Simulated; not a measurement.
# HgPb2K2, PBE: a self-consistent calculation at fixed positions

Program: an electronic-structure code (development build), plane waves with its own PAW datasets. The cell is a known structure type with other elements put in, at an estimated volume. It was generated, and needn't be a real material.

## Input

Lengths are in Å, energies in eV and positions fractional. Keys for the starting density, mixing and convergence are left out.

```yaml
crystal:
  lattice:
    - [0.0, 4.447989, 0.0]
    - [4.447989, 0.0, 0.0]
    - [2.223994, 2.223994, -7.928086]
  atoms:
    - { symbol: Hg, position: [0.0, 0.0, 0.0] }
    - { symbol: Pb, position: [0.1399, 0.1399, 0.7202] }
    - { symbol: Pb, position: [0.8601, 0.8601, 0.2798] }
    - { symbol: K, position: [0.3302, 0.3302, 0.3396] }
    - { symbol: K, position: [0.6698, 0.6698, 0.6604] }
kpoints:
  mp_grid: { grid: [4, 4, 3], shift: [0.0, 0.0, 0.0] }
magnetization:
  spin_polarized: false
scf:
  occupations: { method: cold, width: 0.2104 }
  lower_state_search: "off"
hamiltonian:
  pseudopotentials: { kind: paw }
  xc: pbe
basis:
  ecutwfc: 420
```

## Result

- Free energy: -40694.8399 eV per cell, -8138.9680 eV per atom (its zero depends on the PAW datasets)
- Energy extrapolated to zero smearing: -40694.8301 eV per cell
- Valence electrons: 66
- k-points at the start of the run: 17
- Spin: not polarised

Electrons near each atom are the smooth valence density's integral over a sphere (radii in Å: Hg 1.40, Pb 1.40, K 1.40). The spheres may overlap, only waves up to 11 Å⁻¹ are summed, and the values aren't ionic charges.

| Atom | Electrons |
|---|---|
| Hg 1 | 19.31 |
| Pb 2 | 12.51 |
| Pb 3 | 12.51 |
| K 4 | 7.97 |
| K 5 | 7.97 |

Long-wave Fourier components of the smooth valence density, as its integral over the cell times exp(-iG·r), in electrons:

| h k l | d, Å | Re | Im |
|---|---|---|---|
| 0 0 1 | 7.928 | 5.22 | 0.00 |
| 0 1 0 | 4.283 | 22.2 | 0.00 |
| 1 0 0 | 4.283 | 22.2 | 0.00 |
| 0 1 1 | 4.283 | 22.2 | 0.00 |
| 1 0 1 | 4.283 | 22.2 | 0.00 |
| 0 0 2 | 3.964 | -7.90 | 0.00 |
| 0 1 2 | 3.403 | 10.1 | 0.00 |
| 0 1 -1 | 3.403 | 10.1 | 0.00 |
| 1 0 2 | 3.403 | 10.1 | 0.00 |
| 1 0 -1 | 3.403 | 10.1 | 0.00 |
| 1 1 1 | 3.145 | 39.1 | 0.00 |
| 1 -1 0 | 3.145 | 39.1 | 0.00 |
| 1 1 0 | 2.924 | 4.15 | 0.00 |
| 1 1 2 | 2.924 | 4.15 | 0.00 |

This state isn't known to be the ground state.
